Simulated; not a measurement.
# MgPr, r2SCAN: a self-consistent calculation at fixed positions

Program: an electronic-structure code (development build), plane waves with its own PAW datasets. The cell is a known structure type with other elements put in, then strained and with its atoms displaced. It was generated, and needn't be a real material.

## Input

Lengths are in Å, energies in eV and positions fractional. Keys for the starting density, mixing and convergence are left out.

```yaml
crystal:
  lattice:
    - [3.879071, -0.018165, -0.000671]
    - [-0.018165, 3.897664, -0.010168]
    - [-0.000671, -0.010168, 3.889106]
  atoms:
    - { symbol: Mg, position: [0.001815, 0.024275, 0.018767] }
    - { symbol: Pr, position: [0.490062, 0.473019, 0.526137] }
kpoints:
  mp_grid: { grid: [5, 5, 5], shift: [0.5, 0.5, 0.5] }
magnetization:
  spin_polarized: false
scf:
  occupations: { method: fermi_dirac }
  lower_state_search: standard
hamiltonian:
  pseudopotentials: { kind: paw }
  xc: r2scan
basis:
  ecutwfc: 500
```

## Result

- Free energy: -8873.7170 eV per cell, -4436.8585 eV per atom (its zero depends on the PAW datasets)
- Energy extrapolated to zero smearing: -8873.5650 eV per cell
- Valence electrons: 23
- k-points at the start of the run: 63
- Spin: not polarised

Electrons near each atom are the smooth valence density's integral over a sphere (radii in Å: Mg 1.40, Pr 1.40). The spheres may overlap, only waves up to 11 Å⁻¹ are summed, and the values aren't ionic charges.

| Atom | Electrons |
|---|---|
| Mg 1 | 8.95 |
| Pr 2 | 10.38 |

Long-wave Fourier components of the smooth valence density, as its integral over the cell times exp(-iG·r), in electrons:

| h k l | d, Å | Re | Im |
|---|---|---|---|
| 0 1 0 | 3.897 | 0.41 | -2.50 |
| 0 0 1 | 3.889 | 0.45 | 0.30 |
| 1 0 0 | 3.879 | 0.43 | -0.56 |
| 1 -1 0 | 2.762 | 11.6 | 0.43 |
| 0 1 -1 | 2.760 | 11.4 | 1.36 |
| 1 0 -1 | 2.747 | 11.4 | 1.81 |
| 1 0 1 | 2.746 | 11.5 | -1.37 |
| 0 1 1 | 2.746 | 11.4 | -1.79 |
| 1 1 0 | 2.737 | 11.4 | 0.00 |
| 1 -1 1 | 2.256 | 2.78 | 1.06 |
| 1 -1 -1 | 2.248 | 2.48 | 1.36 |
| 1 1 -1 | 2.242 | 2.94 | -1.58 |
| 1 1 1 | 2.234 | 2.47 | -1.91 |
| 0 2 0 | 1.949 | 7.57 | -0.92 |

This state isn't known to be the ground state.
